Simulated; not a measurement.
# CdI2, LDA: a self-consistent calculation at fixed positions

Program: an electronic-structure code (development build), plane waves with its own PAW datasets. The cell is a known structure type with other elements put in, then strained and with its atoms displaced. It was generated, and needn't be a real material.

## Input

Lengths are in Å, energies in eV and positions fractional. Keys for the starting density, mixing and convergence are left out.

```yaml
crystal:
  lattice:
    - [2.050733, 3.679665, 0.075879]
    - [-2.183086, 3.756079, 0.072034]
    - [0.050174, -2.344031, 7.072387]
  atoms:
    - { symbol: Cd, position: [0.974063, 0.001145, 0.005556] }
    - { symbol: I, position: [0.23745, 0.281963, 0.757337] }
    - { symbol: I, position: [0.734221, 0.746406, 0.240833] }
kpoints:
  mp_grid: { grid: [5, 5, 3], shift: [0.5, 0.0, 0.5] }
magnetization:
  spin_polarized: false
scf:
  occupations: { method: fermi_dirac }
  lower_state_search: "off"
hamiltonian:
  pseudopotentials: { kind: paw }
  xc: lda
basis:
  ecutwfc: 420
```

## Result

- Free energy: -22831.1259 eV per cell, -7610.3753 eV per atom (its zero depends on the PAW datasets)
- Energy extrapolated to zero smearing: -22831.1259 eV per cell
- Valence electrons: 54
- k-points at the start of the run: 38
- Spin: not polarised

Electrons near each atom are the smooth valence density's integral over a sphere (radii in Å: Cd 1.40, I 1.40). The spheres may overlap, only waves up to 11 Å⁻¹ are summed, and the values aren't ionic charges.

| Atom | Electrons |
|---|---|
| Cd 1 | 18.59 |
| I 2 | 15.06 |
| I 3 | 15.07 |

Long-wave Fourier components of the smooth valence density, as its integral over the cell times exp(-iG·r), in electrons:

| h k l | d, Å | Re | Im |
|---|---|---|---|
| 0 0 1 | 7.118 | 19.9 | -0.61 |
| 0 1 0 | 3.690 | 12.4 | 0.12 |
| 1 1 -1 | 3.635 | 16.3 | 2.82 |
| 1 0 0 | 3.583 | 14.4 | 2.38 |
| 0 0 2 | 3.559 | -8.11 | -1.30 |
| 1 1 0 | 3.551 | -8.25 | 2.31 |
| 0 1 -1 | 3.507 | -8.01 | 2.58 |
| 1 0 -1 | 3.408 | -8.06 | 1.00 |
| 0 1 1 | 3.085 | 34.0 | -2.28 |
| 1 0 1 | 3.027 | 33.6 | 3.64 |
| 1 1 -2 | 2.995 | 33.2 | 2.78 |
| 1 1 1 | 2.858 | 9.45 | 1.55 |
| 0 1 -2 | 2.788 | 12.8 | 0.80 |
| 1 0 -2 | 2.733 | 10.4 | 2.76 |

This state isn't known to be the ground state.
